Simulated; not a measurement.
# Hg4Nd2, r2SCAN: a self-consistent calculation at fixed positions

Program: an electronic-structure code (development build), plane waves with its own PAW datasets. The cell is a known structure type with other elements put in, at an estimated volume. It was generated, and needn't be a real material.

## Input

Lengths are in Å, energies in eV and positions fractional. Keys for the starting density, mixing and convergence are left out.

```yaml
crystal:
  lattice:
    - [0.0, 5.06531987, 0.0]
    - [3.97568644, -2.53265943, 4.30453951]
    - [3.97568644, 2.53265943, -4.30453951]
  atoms:
    - { symbol: Hg, position: [0.337, 0.277, 0.103] }
    - { symbol: Hg, position: [0.337, 0.897, 0.723] }
    - { symbol: Hg, position: [0.663, 0.103, 0.277] }
    - { symbol: Hg, position: [0.663, 0.723, 0.897] }
    - { symbol: Nd, position: [0.953, 0.703, 0.297] }
    - { symbol: Nd, position: [0.047, 0.297, 0.703] }
kpoints:
  mp_grid: { grid: [4, 3, 3], shift: [0.0, 0.5, 0.5] }
magnetization:
  spin_polarized: false
scf:
  occupations: { method: methfessel_paxton, width: 0.2389 }
  lower_state_search: "off"
hamiltonian:
  pseudopotentials: { kind: paw }
  xc: r2scan
basis:
  ecutwfc: 500
```

## Result

- Free energy: -69998.2348 eV per cell, -11666.3725 eV per atom (its zero depends on the PAW datasets)
- Energy extrapolated to zero smearing: -69998.1691 eV per cell
- Valence electrons: 108
- k-points at the start of the run: 14
- Spin: not polarised

Electrons near each atom are the smooth valence density's integral over a sphere (radii in Å: Hg 1.40, Nd 1.40). The spheres may overlap, only waves up to 11 Å⁻¹ are summed, and the values aren't ionic charges.

| Atom | Electrons |
|---|---|
| Hg 1 | 18.62 |
| Hg 2 | 18.62 |
| Hg 3 | 18.62 |
| Hg 4 | 18.62 |
| Nd 5 | 11.39 |
| Nd 6 | 11.39 |

Long-wave Fourier components of the smooth valence density, as its integral over the cell times exp(-iG·r), in electrons:

| h k l | d, Å | Re | Im |
|---|---|---|---|
| 0 0 1 | 5.841 | 15.7 | 0.00 |
| 0 1 0 | 5.841 | 15.7 | 0.00 |
| 1 0 0 | 4.366 | -15.2 | 0.00 |
| 1 -1 1 | 4.366 | 15.2 | 0.00 |
| 0 1 -1 | 4.304 | 13.6 | 0.00 |
| 0 1 1 | 3.976 | -26.9 | 0.00 |
| 1 0 -1 | 3.032 | -23.8 | 0.00 |
| 1 1 0 | 3.032 | -23.8 | 0.00 |
| 1 -1 2 | 3.032 | 23.8 | 0.00 |
| 1 -2 1 | 3.032 | 23.8 | 0.00 |
| 1 0 2 | 2.939 | -30.8 | 0.00 |
| 1 1 1 | 2.939 | 30.9 | 0.00 |
| 1 -2 0 | 2.939 | -30.8 | 0.00 |
| 1 -1 -1 | 2.939 | 30.9 | 0.00 |

This state isn't known to be the ground state.
